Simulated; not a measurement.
# Ti12Au4, PBE: a self-consistent calculation at fixed positions

Program: an electronic-structure code (development build), plane waves with its own PAW datasets. The cell is a slab in vacuum. It was generated, and needn't be a real material.

## Input

Lengths are in Å, energies in eV and positions fractional. Keys for the starting density, mixing and convergence are left out.

```yaml
crystal:
  lattice:
    - [5.867704, 0.0, 0.0]
    - [0.209652, -4.105889, 0.0]
    - [0.0, 0.0, 22.534431]
  atoms:
    - { symbol: Ti, position: [0.904887, 0.006661, 0.085836] }
    - { symbol: Ti, position: [0.410965, 0.043754, 0.223946] }
    - { symbol: Ti, position: [0.897083, 0.045791, 0.360248] }
    - { symbol: Ti, position: [0.431085, 0.095589, 0.478133] }
    - { symbol: Ti, position: [0.103064, 0.485992, 0.032366] }
    - { symbol: Ti, position: [0.639743, 0.454113, 0.160004] }
    - { symbol: Ti, position: [0.184747, 0.574148, 0.290327] }
    - { symbol: Ti, position: [0.725663, 0.637839, 0.426046] }
    - { symbol: Ti, position: [0.627011, 0.496216, 0.019739] }
    - { symbol: Ti, position: [0.120345, 0.506884, 0.162432] }
    - { symbol: Ti, position: [0.649281, 0.555837, 0.292141] }
    - { symbol: Ti, position: [0.148417, 0.521703, 0.430068] }
    - { symbol: Au, position: [0.405148, 0.023368, 0.092927] }
    - { symbol: Au, position: [0.893852, 0.036148, 0.232954] }
    - { symbol: Au, position: [0.430082, 0.030613, 0.360893] }
    - { symbol: Au, position: [0.949257, 0.041335, 0.4888] }
kpoints:
  mp_grid: { grid: [3, 5, 1], shift: [0.0, 0.0, 0.0] }
magnetization:
  spin_polarized: false
scf:
  occupations: { method: fermi_dirac }
  lower_state_search: "off"
hamiltonian:
  pseudopotentials: { kind: paw }
  xc: pbe
basis:
  ecutwfc: 420
```

## Result

- Free energy: -82589.4558 eV per cell, -5161.8410 eV per atom (its zero depends on the PAW datasets)
- Energy extrapolated to zero smearing: -82588.9934 eV per cell
- Valence electrons: 220
- k-points at the start of the run: 8
- Spin: not polarised

Electrons near each atom are the smooth valence density's integral over a sphere (radii in Å: Ti 1.40, Au 1.40). The spheres may overlap, only waves up to 11 Å⁻¹ are summed, and the values aren't ionic charges.

| Atom | Electrons |
|---|---|
| Ti 1 | 10.84 |
| Ti 2 | 10.88 |
| Ti 3 | 10.92 |
| Ti 4 | 10.74 |
| Ti 5 | 10.75 |
| Ti 6 | 10.83 |
| Ti 7 | 10.80 |
| Ti 8 | 11.06 |
| Ti 9 | 10.58 |
| Ti 10 | 10.78 |
| Ti 11 | 10.86 |
| Ti 12 | 10.94 |
| Au 13 | 17.90 |
| Au 14 | 17.98 |
| Au 15 | 17.99 |
| Au 16 | 17.90 |

Long-wave Fourier components of the smooth valence density, as its integral over the cell times exp(-iG·r), in electrons:

| h k l | d, Å | Re | Im |
|---|---|---|---|
| 0 0 1 | 22.534 | -11.8 | -131 |
| 0 0 2 | 11.267 | 13.4 | 1.79 |
| 0 0 3 | 7.511 | -8.63 | -42.3 |
| 1 0 0 | 5.860 | 3.51 | 4.19 |
| 1 0 1 | 5.671 | -6.44 | 0.09 |
| 1 0 -1 | 5.671 | -10.5 | -5.27 |
| 0 0 4 | 5.634 | 14.4 | -0.89 |
| 1 0 2 | 5.199 | 3.79 | -3.06 |
| 1 0 -2 | 5.199 | 9.37 | 0.32 |
| 1 0 3 | 4.620 | -19.6 | 5.36 |
| 1 0 -3 | 4.620 | -6.92 | -6.17 |
| 0 0 5 | 4.507 | -9.14 | -30.6 |
| 0 1 0 | 4.106 | 23.9 | -10.2 |
| 1 0 4 | 4.061 | 13.2 | 16.4 |

This state isn't known to be the ground state.
